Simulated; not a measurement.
# O2NaCu, r2SCAN with spin-orbit coupling: a self-consistent calculation at fixed positions

Program: an electronic-structure code (development build), plane waves with its own PAW datasets. The cell is strained, with displaced atoms. It was generated, and needn't be a real material.

## Input

Lengths are in Å, energies in eV and positions fractional. Keys for the starting density, mixing and convergence are left out.

```yaml
crystal:
  lattice:
    - [2.79758, -0.002187, 0.008079]
    - [1.394248, 5.336129, 0.015915]
    - [1.40665, -0.028053, 3.237798]
  atoms:
    - { symbol: O, position: [0.399915, 0.241053, 0.929325] }
    - { symbol: O, position: [0.58195, 0.782381, 0.062773] }
    - { symbol: Na, position: [0.00126, 0.49719, 0.474656] }
    - { symbol: Cu, position: [0.008216, 0.005507, 0.996668], spin: 1, spin_axis: [0.39845, -0.00795, 0.91715] }
kpoints:
  mp_grid: { grid: [7, 4, 6], shift: [0.5, 0.5, 0.0] }
magnetization:
  noncollinear: true
  spin_orbit: true
scf:
  occupations: { method: fermi_dirac, width: 0.0984 }
hamiltonian:
  pseudopotentials: { kind: paw_fr }
  xc: r2scan
basis:
  ecutwfc: 500
```

## Result

- Free energy: -9254.4835 eV per cell, -2313.6209 eV per atom (its zero depends on the PAW datasets)
- Energy extrapolated to zero smearing: -9254.4822 eV per cell
- Valence electrons: 40
- k-points at the start of the run: 168
- Spin: spinor wavefunctions, with every site's spin moment under 0.01 μB

Electrons near each atom are the smooth valence density's integral over a sphere (radii in Å: O 0.95, Na 1.40, Cu 1.40). The spheres may overlap, only waves up to 11 Å⁻¹ are summed, and the values aren't ionic charges.

| Atom | Electrons |
|---|---|
| O 1 | 5.64 |
| O 2 | 5.65 |
| Na 3 | 8.41 |
| Cu 4 | 19.49 |

Long-wave Fourier components of the smooth valence density, as the integral over the cell of the density times exp(-iG·r), in electrons:

| h k l | d, Å | Re | Im |
|---|---|---|---|
| 0 1 0 | 5.337 | 10.6 | -0.84 |
| 0 0 1 | 3.234 | 16.6 | -0.57 |
| 0 1 -1 | 2.773 | 17.8 | -1.44 |
| 0 1 1 | 2.758 | 24.5 | 0.73 |
| 0 2 0 | 2.669 | 12.0 | 0.46 |
| 1 0 1 | 2.503 | 2.80 | -1.68 |
| 1 1 1 | 2.499 | 12.2 | 0.11 |
| 1 1 0 | 2.492 | 1.91 | -1.11 |
| 1 0 0 | 2.491 | 12.7 | -1.10 |
| 1 -1 1 | 2.089 | 22.1 | 1.54 |
| 1 2 1 | 2.081 | 8.27 | -2.32 |
| 1 2 0 | 2.080 | 21.5 | -1.65 |
| 1 -1 0 | 2.079 | 8.92 | 0.31 |
| 0 2 -1 | 2.064 | 0.11 | 0.68 |

This state isn't known to be the ground state.
